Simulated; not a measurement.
# Ba2Zr2F12, r2SCAN: a self-consistent calculation at fixed positions

Program: an electronic-structure code (development build), plane waves with its own PAW datasets. The cell is a slab in vacuum. It was generated, and needn't be a real material.

## Input

Lengths are in Å, energies in eV and positions fractional. Keys for the starting density, mixing and convergence are left out.

```yaml
crystal:
  lattice:
    - [6.852811, 0.0, 0.0]
    - [0.014606, -5.429029, 0.0]
    - [0.0, 0.0, 13.649088]
  atoms:
    - { symbol: Ba, position: [0.974527, 0.579619, 0.344074] }
    - { symbol: Ba, position: [0.65893, 0.440823, 0.114041] }
    - { symbol: Zr, position: [0.160906, 0.006606, 0.113521] }
    - { symbol: Zr, position: [0.476786, 0.011806, 0.342858] }
    - { symbol: F, position: [0.225629, 0.857509, 0.265761] }
    - { symbol: F, position: [0.729871, 0.864109, 0.424155] }
    - { symbol: F, position: [0.422214, 0.157275, 0.197416] }
    - { symbol: F, position: [0.903068, 0.154204, 0.034093] }
    - { symbol: F, position: [0.341295, 0.772799, 0.423678] }
    - { symbol: F, position: [0.611808, 0.756489, 0.261057] }
    - { symbol: F, position: [0.679368, 0.249831, 0.311711] }
    - { symbol: F, position: [0.277582, 0.259584, 0.378741] }
    - { symbol: F, position: [0.291194, 0.251801, 0.03048] }
    - { symbol: F, position: [0.022067, 0.257953, 0.198674] }
    - { symbol: F, position: [0.953438, 0.760003, 0.145192] }
    - { symbol: F, position: [0.361053, 0.759424, 0.08001] }
kpoints:
  mp_grid: { grid: [3, 4, 1], shift: [0.0, 0.5, 0.0] }
magnetization:
  spin_polarized: false
scf:
  occupations: { method: gaussian, width: 0.0204 }
  lower_state_search: "off"
hamiltonian:
  pseudopotentials: { kind: paw }
  xc: r2scan
basis:
  ecutwfc: 500
```

## Result

- Free energy: -30065.1797 eV per cell, -1879.0737 eV per atom (its zero depends on the PAW datasets)
- Energy extrapolated to zero smearing: -30065.1797 eV per cell
- Valence electrons: 128
- k-points at the start of the run: 6
- Spin: not polarised

Electrons near each atom are the smooth valence density's integral over a sphere (radii in Å: Ba 1.40, Zr 1.40, F 0.96). The spheres may overlap, only waves up to 11 Å⁻¹ are summed, and the values aren't ionic charges.

| Atom | Electrons |
|---|---|
| Ba 1 | 7.32 |
| Ba 2 | 7.32 |
| Zr 3 | 10.30 |
| Zr 4 | 10.51 |
| F 5 | 6.79 |
| F 6 | 6.74 |
| F 7 | 6.80 |
| F 8 | 6.73 |
| F 9 | 6.78 |
| F 10 | 6.79 |
| F 11 | 6.80 |
| F 12 | 6.77 |
| F 13 | 6.76 |
| F 14 | 6.77 |
| F 15 | 6.78 |
| F 16 | 6.77 |

Long-wave Fourier components of the smooth valence density, as the integral over the cell of the density times exp(-iG·r), in electrons:

| h k l | d, Å | Re | Im |
|---|---|---|---|
| 0 0 1 | 13.649 | 11.4 | -87.0 |
| 1 0 0 | 6.853 | -7.21 | -14.0 |
| 0 0 2 | 6.824 | -10.8 | -2.17 |
| 1 0 1 | 6.124 | 4.94 | -0.44 |
| 1 0 -1 | 6.124 | 19.7 | -13.0 |
| 0 1 0 | 5.429 | 22.9 | -1.16 |
| 0 1 1 | 5.045 | 1.92 | -28.4 |
| 0 1 -1 | 5.045 | -0.36 | 1.69 |
| 1 0 2 | 4.836 | -1.68 | -19.1 |
| 1 0 -2 | 4.836 | 8.48 | 10.2 |
| 0 0 3 | 4.550 | 12.1 | -26.1 |
| 1 1 0 | 4.261 | -8.14 | -14.9 |
| 1 -1 0 | 4.250 | -4.46 | -9.54 |
| 0 1 2 | 4.249 | -5.66 | -0.68 |

This state isn't known to be the ground state.
